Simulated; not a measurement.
# Si10Cu4Mn2, r2SCAN: a self-consistent calculation at fixed positions

Program: an electronic-structure code (development build), plane waves with its own PAW datasets. The cell is a known structure type with other elements put in, then strained and with its atoms displaced. It was generated, and needn't be a real material.

## Input

Lengths are in Å, energies in eV and positions fractional. Keys for the starting density, mixing and convergence are left out.

```yaml
crystal:
  lattice:
    - [7.361477, -0.003593, -0.005393]
    - [-0.00307, 6.32931, -0.015592]
    - [-0.004412, -0.014927, 5.924545]
  atoms:
    - { symbol: Si, position: [0.989574, 0.318436, 0.006271] }
    - { symbol: Si, position: [0.507264, 0.677783, 0.500901] }
    - { symbol: Cu, position: [0.251978, 0.181174, 0.487724] }
    - { symbol: Cu, position: [0.229563, 0.804961, 0.986641] }
    - { symbol: Cu, position: [0.745823, 0.160074, 0.493033] }
    - { symbol: Cu, position: [0.761573, 0.827984, 0.007609] }
    - { symbol: Mn, position: [0.992791, 0.638488, 0.499336] }
    - { symbol: Mn, position: [0.505742, 0.349625, 0.994466] }
    - { symbol: Si, position: [0.243364, 0.139243, 0.114495] }
    - { symbol: Si, position: [0.257131, 0.854875, 0.611659] }
    - { symbol: Si, position: [0.756896, 0.145528, 0.14575] }
    - { symbol: Si, position: [0.741422, 0.821947, 0.631646] }
    - { symbol: Si, position: [0.005071, 0.310889, 0.641219] }
    - { symbol: Si, position: [0.494045, 0.698742, 0.152562] }
    - { symbol: Si, position: [0.995493, 0.625899, 0.113596] }
    - { symbol: Si, position: [0.506752, 0.372644, 0.635181] }
kpoints:
  mp_grid: { grid: [3, 3, 3], shift: [0.0, 0.5, 0.5] }
magnetization:
  spin_polarized: false
scf:
  occupations: { method: fermi_dirac }
  lower_state_search: "off"
hamiltonian:
  pseudopotentials: { kind: paw }
  xc: r2scan
basis:
  ecutwfc: 500
```

## Result

- Free energy: -40708.5394 eV per cell, -2544.2837 eV per atom (its zero depends on the PAW datasets)
- Energy extrapolated to zero smearing: -40708.3332 eV per cell
- Valence electrons: 146
- k-points at the start of the run: 14
- Spin: not polarised

Electrons near each atom are the smooth valence density's integral over a sphere (radii in Å: Si 1.40, Cu 1.40, Mn 1.40). The spheres may overlap, only waves up to 11 Å⁻¹ are summed, and the values aren't ionic charges.

| Atom | Electrons |
|---|---|
| Si 1 | 4.10 |
| Si 2 | 4.28 |
| Cu 3 | 18.97 |
| Cu 4 | 18.96 |
| Cu 5 | 18.96 |
| Cu 6 | 18.98 |
| Mn 7 | 14.68 |
| Mn 8 | 14.65 |
| Si 9 | 3.52 |
| Si 10 | 3.56 |
| Si 11 | 3.90 |
| Si 12 | 3.74 |
| Si 13 | 3.74 |
| Si 14 | 3.66 |
| Si 15 | 3.88 |
| Si 16 | 3.76 |

Long-wave Fourier components of the smooth valence density, as its integral over the cell times exp(-iG·r), in electrons:

| h k l | d, Å | Re | Im |
|---|---|---|---|
| 1 0 0 | 7.362 | 2.89 | 1.62 |
| 0 1 0 | 6.329 | 12.5 | 1.04 |
| 0 0 1 | 5.925 | -0.14 | -1.22 |
| 1 -1 0 | 4.802 | 0.50 | -15.1 |
| 1 1 0 | 4.797 | -0.24 | 20.9 |
| 1 0 -1 | 4.619 | -17.5 | 0.23 |
| 1 0 1 | 4.612 | -14.1 | -0.49 |
| 0 1 -1 | 4.336 | 0.18 | 36.8 |
| 0 1 1 | 4.314 | -3.09 | 33.5 |
| 1 1 -1 | 3.737 | 15.8 | 0.77 |
| 1 -1 1 | 3.735 | 12.5 | -3.56 |
| 1 -1 -1 | 3.725 | 9.34 | -1.76 |
| 1 1 1 | 3.720 | 16.4 | 6.52 |
| 2 0 0 | 3.681 | -35.5 | -1.93 |

This state isn't known to be the ground state.
